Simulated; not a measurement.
# Cd2CaTe2, HSE06: a self-consistent calculation at fixed positions

Program: an electronic-structure code (development build), plane waves with its own PAW datasets. The cell is a known structure type with other elements put in, at an estimated volume. It was generated, and needn't be a real material.

## Input

Lengths are in Å, energies in eV and positions fractional. Keys for the starting density, mixing and convergence are left out.

```yaml
crystal:
  lattice:
    - [2.322911, 4.023399, 0.0]
    - [-2.322911, 4.023399, 0.0]
    - [0.0, 0.0, 7.63731]
  atoms:
    - { symbol: Cd, position: [0.3333, 0.3334, 0.6369] }
    - { symbol: Cd, position: [0.6667, 0.6666, 0.3631] }
    - { symbol: Ca, position: [0.0, 0.0, 0.0] }
    - { symbol: Te, position: [0.3333, 0.3334, 0.2405] }
    - { symbol: Te, position: [0.6667, 0.6666, 0.7595] }
kpoints:
  mp_grid: { grid: [3, 3, 1], shift: [0, 0, 0] }
magnetization:
  spin_polarized: false
scf:
  occupations: { method: fermi_dirac }
hamiltonian:
  pseudopotentials: { kind: paw }
  xc: hse06
basis:
  ecutwfc: 420
```

## Result

The hybrid ran on the mesh above. Its free energy and density were then corrected to a 5×5×3 mesh, by adding the change that a PBE run showed between the two meshes.

- Free energy: -32304.5684 eV per cell, -6460.9137 eV per atom (its zero depends on the PAW datasets)
- Valence electrons: 82
- k-points at the start of the run: 4
- Spin: not polarised

Electrons near each atom are the smooth valence density's integral over a sphere (radii in Å: Cd 1.40, Ca 1.40, Te 1.40). The spheres may overlap, only waves up to 11 Å⁻¹ are summed, and the values aren't ionic charges.

| Atom | Electrons |
|---|---|
| Cd 1 | 18.77 |
| Cd 2 | 18.77 |
| Ca 3 | 8.36 |
| Te 4 | 14.20 |
| Te 5 | 14.20 |

Long-wave Fourier components of the smooth valence density, as its integral over the cell times exp(-iG·r), in electrons:

| h k l | d, Å | Re | Im |
|---|---|---|---|
| 0 0 1 | 7.637 | -13.7 | 0.00 |
| 0 1 0 | 4.023 | -20.6 | 0.00 |
| 1 0 0 | 4.023 | -20.6 | 0.00 |
| 1 1 0 | 4.023 | -20.6 | 0.00 |
| 0 0 2 | 3.819 | -20.4 | 0.00 |
| 0 1 1 | 3.560 | 16.3 | 0.00 |
| 0 1 -1 | 3.560 | 14.4 | 0.00 |
| 1 0 1 | 3.560 | 16.3 | 0.00 |
| 1 0 -1 | 3.560 | 14.4 | 0.00 |
| 1 1 1 | 3.560 | 14.4 | 0.00 |
| 1 1 -1 | 3.560 | 16.3 | 0.00 |
| 0 1 2 | 2.770 | -7.83 | 0.00 |
| 0 1 -2 | 2.770 | 39.3 | 0.00 |
| 1 0 2 | 2.770 | -7.85 | 0.00 |

This state isn't known to be the ground state.
